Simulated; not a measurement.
# BeHg4As2, r2SCAN: a self-consistent calculation at fixed positions

Program: an electronic-structure code (development build), plane waves with its own PAW datasets. The cell is a known structure type with other elements put in, then strained and with its atoms displaced. It was generated, and needn't be a real material.

## Input

Lengths are in Å, energies in eV and positions fractional. Keys for the starting density, mixing and convergence are left out.

```yaml
crystal:
  lattice:
    - [2.595015, 4.54813, -0.013929]
    - [-2.597356, 4.549482, -0.065549]
    - [0.078927, -3.102002, 7.881598]
  atoms:
    - { symbol: Be, position: [0.979955, 0.026123, 0.990724] }
    - { symbol: Hg, position: [0.364616, 0.367603, 0.124629] }
    - { symbol: Hg, position: [0.628776, 0.637357, 0.882947] }
    - { symbol: As, position: [0.078461, 0.082907, 0.234808] }
    - { symbol: As, position: [0.906073, 0.947968, 0.754346] }
    - { symbol: Hg, position: [0.220389, 0.215324, 0.628929] }
    - { symbol: Hg, position: [0.803438, 0.788196, 0.387604] }
kpoints:
  mp_grid: { grid: [4, 4, 3], shift: [0.5, 0.5, 0.5] }
magnetization:
  spin_polarized: false
scf:
  occupations: { method: fermi_dirac }
  lower_state_search: "off"
hamiltonian:
  pseudopotentials: { kind: paw }
  xc: r2scan
basis:
  ecutwfc: 500
```

## Result

- Free energy: -65130.6132 eV per cell, -9304.3733 eV per atom (its zero depends on the PAW datasets)
- Energy extrapolated to zero smearing: -65130.5795 eV per cell
- Valence electrons: 112
- k-points at the start of the run: 24
- Spin: not polarised

Electrons near each atom are the smooth valence density's integral over a sphere (radii in Å: Be 1.31, Hg 1.40, As 1.40). The spheres may overlap, only waves up to 11 Å⁻¹ are summed, and the values aren't ionic charges.

| Atom | Electrons |
|---|---|
| Be 1 | 2.65 |
| Hg 2 | 18.46 |
| Hg 3 | 18.47 |
| As 4 | 14.00 |
| As 5 | 14.07 |
| Hg 6 | 18.47 |
| Hg 7 | 18.47 |

Long-wave Fourier components of the smooth valence density, as its integral over the cell times exp(-iG·r), in electrons:

| h k l | d, Å | Re | Im |
|---|---|---|---|
| 0 0 1 | 7.853 | 3.38 | 0.90 |
| 1 1 -1 | 4.481 | 7.93 | -2.89 |
| 1 0 0 | 4.435 | 8.85 | 0.11 |
| 0 1 0 | 4.408 | 9.53 | -2.09 |
| 0 1 -1 | 4.248 | -12.7 | -2.74 |
| 1 1 0 | 4.218 | -15.9 | 1.63 |
| 1 0 -1 | 4.199 | -11.2 | 0.90 |
| 0 0 2 | 3.926 | -19.0 | -1.71 |
| 1 1 -2 | 3.631 | -26.0 | -0.22 |
| 1 0 1 | 3.595 | -24.4 | -2.32 |
| 0 1 1 | 3.536 | -20.9 | 0.65 |
| 0 1 -2 | 3.301 | 28.4 | 5.87 |
| 1 1 1 | 3.244 | 25.7 | -3.57 |
| 1 0 -2 | 3.244 | 28.8 | 2.35 |

This state isn't known to be the ground state.
